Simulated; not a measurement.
# Pb2Bi2Cl2O4Hg2Li4Se4, PBEsol: a self-consistent calculation at fixed positions

Program: an electronic-structure code (development build), plane waves with its own PAW datasets. The cell is a stack of two films. It was generated, and needn't be a real material.

## Input

Lengths are in Å, energies in eV and positions fractional. Keys for the starting density, mixing and convergence are left out.

```yaml
crystal:
  lattice:
    - [5.843026, 0.02015, 0.006262]
    - [0.022348, 6.513436, -0.040655]
    - [0.014694, -0.086012, 13.599095]
  atoms:
    - { symbol: Pb, position: [0.234088, 0.126558, 0.37243] }
    - { symbol: Pb, position: [0.77459, 0.798153, 0.049955] }
    - { symbol: Bi, position: [0.25819, 0.625952, 0.256336] }
    - { symbol: Bi, position: [0.724927, 0.285993, 0.150256] }
    - { symbol: Cl, position: [0.288811, 0.017877, 0.099304] }
    - { symbol: Cl, position: [0.763641, 0.87916, 0.295683] }
    - { symbol: O, position: [0.541652, 0.516226, 0.096503] }
    - { symbol: O, position: [0.057853, 0.4112, 0.327294] }
    - { symbol: O, position: [0.489457, 0.386181, 0.289344] }
    - { symbol: O, position: [0.032117, 0.575526, 0.098144] }
    - { symbol: Hg, position: [0.799727, 0.997623, 0.473905] }
    - { symbol: Hg, position: [0.815472, 0.970195, 0.768237] }
    - { symbol: Li, position: [0.01222, 0.708741, 0.494432] }
    - { symbol: Li, position: [0.059941, 0.699305, 0.747865] }
    - { symbol: Li, position: [0.529575, 0.169482, 0.498987] }
    - { symbol: Li, position: [0.584367, 0.212728, 0.747256] }
    - { symbol: Se, position: [0.083631, 0.274034, 0.624162] }
    - { symbol: Se, position: [0.055588, 0.161703, 0.911843] }
    - { symbol: Se, position: [0.553267, 0.714832, 0.633212] }
    - { symbol: Se, position: [0.553506, 0.720713, 0.91061] }
kpoints:
  mp_grid: { grid: [3, 3, 2], shift: [0.0, 0.0, 0.5] }
magnetization:
  spin_polarized: false
scf:
  occupations: { method: fermi_dirac }
  lower_state_search: "off"
hamiltonian:
  pseudopotentials: { kind: paw }
  xc: pbesol
basis:
  ecutwfc: 420
```

## Result

- Free energy: -102197.3802 eV per cell, -5109.8690 eV per atom (its zero depends on the PAW datasets)
- Energy extrapolated to zero smearing: -102197.2649 eV per cell
- Valence electrons: 212
- k-points at the start of the run: 9
- Spin: not polarised

Electrons near each atom are the smooth valence density's integral over a sphere (radii in Å: Pb 1.40, Bi 1.40, Cl 1.28, O 0.95, Hg 1.40, Li 1.40, Se 1.40). The spheres may overlap, only waves up to 11 Å⁻¹ are summed, and the values aren't ionic charges.

| Atom | Electrons |
|---|---|
| Pb 1 | 11.94 |
| Pb 2 | 12.07 |
| Bi 3 | 12.75 |
| Bi 4 | 12.70 |
| Cl 5 | 6.10 |
| Cl 6 | 6.18 |
| O 7 | 5.58 |
| O 8 | 5.57 |
| O 9 | 5.54 |
| O 10 | 5.43 |
| Hg 11 | 18.76 |
| Hg 12 | 18.63 |
| Li 13 | 2.54 |
| Li 14 | 2.53 |
| Li 15 | 3.67 |
| Li 16 | 2.86 |
| Se 17 | 14.73 |
| Se 18 | 14.67 |
| Se 19 | 14.73 |
| Se 20 | 14.97 |

Long-wave Fourier components of the smooth valence density, as its integral over the cell times exp(-iG·r), in electrons:

| h k l | d, Å | Re | Im |
|---|---|---|---|
| 0 0 1 | 13.598 | 2.67 | -7.14 |
| 0 0 2 | 6.799 | -3.78 | -5.16 |
| 0 1 0 | 6.513 | 26.1 | 4.88 |
| 0 1 -1 | 5.903 | -4.58 | -9.41 |
| 0 1 1 | 5.845 | -22.4 | 37.9 |
| 1 0 0 | 5.843 | 10.5 | 28.4 |
| 1 0 1 | 5.373 | -24.8 | 14.0 |
| 1 0 -1 | 5.364 | 11.5 | 1.24 |
| 0 1 -2 | 4.733 | 10.9 | -23.1 |
| 0 1 2 | 4.674 | 18.7 | 28.7 |
| 0 0 3 | 4.533 | 6.94 | 1.93 |
| 1 0 2 | 4.436 | 13.8 | 19.1 |
| 1 0 -2 | 4.427 | -7.47 | 2.28 |
| 1 1 0 | 4.364 | -3.93 | -4.37 |

This state isn't known to be the ground state.
